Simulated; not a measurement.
# SiCs2F6, PBEsol: a self-consistent calculation at fixed positions

Program: an electronic-structure code (development build), plane waves with its own PAW datasets. The cell matches entry 1010285 of the Crystallography Open Database, at 1.016 times its volume per atom.

## Input

Lengths are in Å, energies in eV and positions fractional. Keys for the starting density, mixing and convergence are left out.

```yaml
crystal:
  lattice:
    - [0.0, 4.468348, 4.468348]
    - [4.468348, 0.0, 4.468348]
    - [4.468348, 4.468348, 0.0]
  atoms:
    - { symbol: Si, position: [0.0, 0.0, 0.0] }
    - { symbol: Cs, position: [0.25, 0.25, 0.25] }
    - { symbol: Cs, position: [0.75, 0.75, 0.75] }
    - { symbol: F, position: [0.79, 0.21, 0.21] }
    - { symbol: F, position: [0.21, 0.79, 0.21] }
    - { symbol: F, position: [0.21, 0.79, 0.79] }
    - { symbol: F, position: [0.79, 0.21, 0.79] }
    - { symbol: F, position: [0.21, 0.21, 0.79] }
    - { symbol: F, position: [0.79, 0.79, 0.21] }
kpoints:
  mp_grid: { grid: [4, 4, 4], shift: [0.0, 0.0, 0.0] }
magnetization:
  spin_polarized: false
scf:
  occupations: { method: fermi_dirac, width: 0.025 }
  lower_state_search: "off"
hamiltonian:
  pseudopotentials: { kind: paw }
  xc: pbesol
basis:
  ecutwfc: 420
```

## Result

- Free energy: -16606.1804 eV per cell, -1845.1312 eV per atom (its zero depends on the PAW datasets)
- Energy extrapolated to zero smearing: -16606.1804 eV per cell
- Valence electrons: 64
- k-points at the start of the run: 8
- Spin: not polarised

Electrons near each atom are the smooth valence density's integral over a sphere (radii in Å: Si 1.40, Cs 1.40, F 0.96). The spheres may overlap, only waves up to 11 Å⁻¹ are summed, and the values aren't ionic charges.

| Atom | Electrons |
|---|---|
| Si 1 | 4.61 |
| Cs 2 | 6.69 |
| Cs 3 | 6.69 |
| F 4 | 6.68 |
| F 5 | 6.68 |
| F 6 | 6.68 |
| F 7 | 6.68 |
| F 8 | 6.68 |
| F 9 | 6.68 |

Long-wave Fourier components of the smooth valence density, as its integral over the cell times exp(-iG·r), in electrons:

| h k l | d, Å | Re | Im |
|---|---|---|---|
| 0 0 1 | 5.160 | 11.9 | 0.00 |
| 0 1 0 | 5.160 | 11.9 | 0.00 |
| 1 0 0 | 5.160 | 11.9 | 0.00 |
| 1 1 1 | 5.160 | 11.9 | 0.00 |
| 0 1 1 | 4.468 | 5.54 | 0.00 |
| 1 0 1 | 4.468 | 5.54 | 0.00 |
| 1 1 0 | 4.468 | 5.54 | 0.00 |
| 0 1 -1 | 3.160 | -0.91 | 0.00 |
| 1 0 -1 | 3.160 | -0.91 | 0.00 |
| 1 1 2 | 3.160 | -0.91 | 0.00 |
| 1 2 1 | 3.160 | -0.91 | 0.00 |
| 1 -1 0 | 3.160 | -0.91 | 0.00 |
| 2 1 1 | 3.160 | -0.91 | 0.00 |
| 0 1 2 | 2.695 | -1.42 | 0.00 |

This state isn't known to be the ground state.
